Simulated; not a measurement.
# Fe4Sb4S4, r2SCAN: a self-consistent calculation at fixed positions

Program: an electronic-structure code (development build), plane waves with its own PAW datasets. The cell matches entry 9000017 of the Crystallography Open Database, at 0.962 times its volume per atom.

## Input

Lengths are in Å, energies in eV and positions fractional. Keys for the starting density, mixing and convergence are left out.

```yaml
crystal:
  lattice:
    - [5.94353255, 0.0, 0.0]
    - [0.0, 5.85467575, 0.0]
    - [2.238984, 0.0, 5.50568574]
  atoms:
    - { symbol: Fe, position: [0.7, 0.015, 0.3] }
    - { symbol: Fe, position: [0.3, 0.515, 0.2] }
    - { symbol: Fe, position: [0.3, 0.985, 0.7] }
    - { symbol: Fe, position: [0.7, 0.485, 0.8] }
    - { symbol: Sb, position: [0.149, 0.131, 0.132] }
    - { symbol: Sb, position: [0.851, 0.631, 0.368] }
    - { symbol: Sb, position: [0.851, 0.869, 0.868] }
    - { symbol: Sb, position: [0.149, 0.369, 0.632] }
    - { symbol: S, position: [0.644, 0.145, 0.667] }
    - { symbol: S, position: [0.356, 0.645, 0.833] }
    - { symbol: S, position: [0.356, 0.855, 0.333] }
    - { symbol: S, position: [0.644, 0.355, 0.167] }
kpoints:
  mp_grid: { grid: [3, 3, 3], shift: [0.5, 0.5, 0.5] }
magnetization:
  spin_polarized: true
scf:
  occupations: { method: gaussian, width: 0.0286 }
hamiltonian:
  pseudopotentials: { kind: paw }
  xc: r2scan
basis:
  ecutwfc: 500
```

## Result

- Free energy: -47566.2520 eV per cell, -3963.8543 eV per atom (its zero depends on the PAW datasets)
- Energy extrapolated to zero smearing: -47566.2520 eV per cell
- Valence electrons: 148
- k-points at the start of the run: 10
- Spin: collinear, with every site's spin moment under 0.01 μB

Electrons near each atom are the smooth valence density's integral over a sphere (radii in Å: Fe 1.40, Sb 1.40, S 1.32). The spheres may overlap, only waves up to 11 Å⁻¹ are summed, and the values aren't ionic charges.

| Atom | Electrons |
|---|---|
| Fe 1 | 16.53 |
| Fe 2 | 16.53 |
| Fe 3 | 16.53 |
| Fe 4 | 16.53 |
| Sb 5 | 13.27 |
| Sb 6 | 13.27 |
| Sb 7 | 13.27 |
| Sb 8 | 13.27 |
| S 9 | 5.65 |
| S 10 | 5.65 |
| S 11 | 5.65 |
| S 12 | 5.65 |

Long-wave Fourier components of the smooth valence density, as its integral over the cell times exp(-iG·r), in electrons:

| h k l | d, Å | Re | Im |
|---|---|---|---|
| 1 0 0 | 5.506 | 0.29 | 0.00 |
| 0 1 1 | 4.011 | -0.82 | 0.00 |
| 0 1 -1 | 4.011 | -0.82 | 0.00 |
| 1 1 0 | 4.011 | -11.6 | 0.00 |
| 1 -1 0 | 4.011 | 11.6 | 0.00 |
| 1 1 1 | 3.772 | 42.6 | 0.00 |
| 1 -1 1 | 3.772 | 42.6 | 0.00 |
| 1 0 2 | 2.946 | -33.9 | 0.00 |
| 0 2 0 | 2.927 | 39.6 | 0.00 |
| 1 1 -1 | 2.887 | -7.38 | 0.00 |
| 1 -1 -1 | 2.887 | -7.38 | 0.00 |
| 0 0 2 | 2.753 | -42.9 | 0.00 |
| 2 0 0 | 2.753 | -47.4 | 0.00 |
| 1 1 2 | 2.631 | -14.9 | 0.00 |

This state isn't known to be the ground state.
